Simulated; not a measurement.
# Mo2Ru4, PBE: a self-consistent calculation at fixed positions

Program: an electronic-structure code (development build), plane waves with its own PAW datasets. The cell is disordered. It was generated, and needn't be a real material.

## Input

Lengths are in Å, energies in eV and positions fractional. Keys for the starting density, mixing and convergence are left out.

```yaml
crystal:
  lattice:
    - [5.152382, -0.358134, -0.214021]
    - [-0.163077, 4.910497, -0.100606]
    - [0.017704, 0.720621, 4.540981]
  atoms:
    - { symbol: Mo, position: [0.706041, 0.547397, 0.116491] }
    - { symbol: Mo, position: [0.821273, 0.836669, 0.575142] }
    - { symbol: Ru, position: [0.21482, 0.47015, 0.32246] }
    - { symbol: Ru, position: [0.93576, 0.101571, 0.03555] }
    - { symbol: Ru, position: [0.303404, 0.737862, 0.783596] }
    - { symbol: Ru, position: [0.408453, 0.00269, 0.247334] }
kpoints:
  mp_grid: { grid: [4, 4, 4], shift: [0.5, 0.5, 0.0] }
magnetization:
  spin_polarized: false
scf:
  occupations: { method: fermi_dirac }
  lower_state_search: "off"
hamiltonian:
  pseudopotentials: { kind: paw }
  xc: pbe
basis:
  ecutwfc: 420
```

## Result

- Free energy: -33421.2386 eV per cell, -5570.2064 eV per atom (its zero depends on the PAW datasets)
- Energy extrapolated to zero smearing: -33421.0803 eV per cell
- Valence electrons: 92
- k-points at the start of the run: 32
- Spin: not polarised

Electrons near each atom are the smooth valence density's integral over a sphere (radii in Å: Mo 1.40, Ru 1.40). The spheres may overlap, only waves up to 11 Å⁻¹ are summed, and the values aren't ionic charges.

| Atom | Electrons |
|---|---|
| Mo 1 | 12.56 |
| Mo 2 | 12.54 |
| Ru 3 | 15.05 |
| Ru 4 | 15.07 |
| Ru 5 | 15.06 |
| Ru 6 | 15.09 |

Long-wave Fourier components of the smooth valence density, as its integral over the cell times exp(-iG·r), in electrons:

| h k l | d, Å | Re | Im |
|---|---|---|---|
| 1 0 0 | 5.139 | 1.35 | -6.67 |
| 0 1 0 | 4.846 | 4.88 | 15.1 |
| 0 0 1 | 4.552 | 8.12 | -16.7 |
| 1 -1 0 | 3.708 | -0.20 | 12.4 |
| 0 1 1 | 3.561 | -13.0 | -4.30 |
| 1 0 -1 | 3.468 | 5.02 | 1.29 |
| 1 1 0 | 3.368 | 2.44 | -2.40 |
| 1 0 1 | 3.351 | 0.29 | 9.99 |
| 0 1 -1 | 3.119 | 17.0 | -10.4 |
| 1 -1 -1 | 3.071 | 2.46 | -0.04 |
| 1 1 1 | 2.802 | 12.1 | -1.05 |
| 1 -1 1 | 2.712 | -3.43 | -1.33 |
| 1 1 -1 | 2.622 | 16.8 | -30.1 |
| 2 0 0 | 2.570 | -14.2 | 16.7 |

This state isn't known to be the ground state.
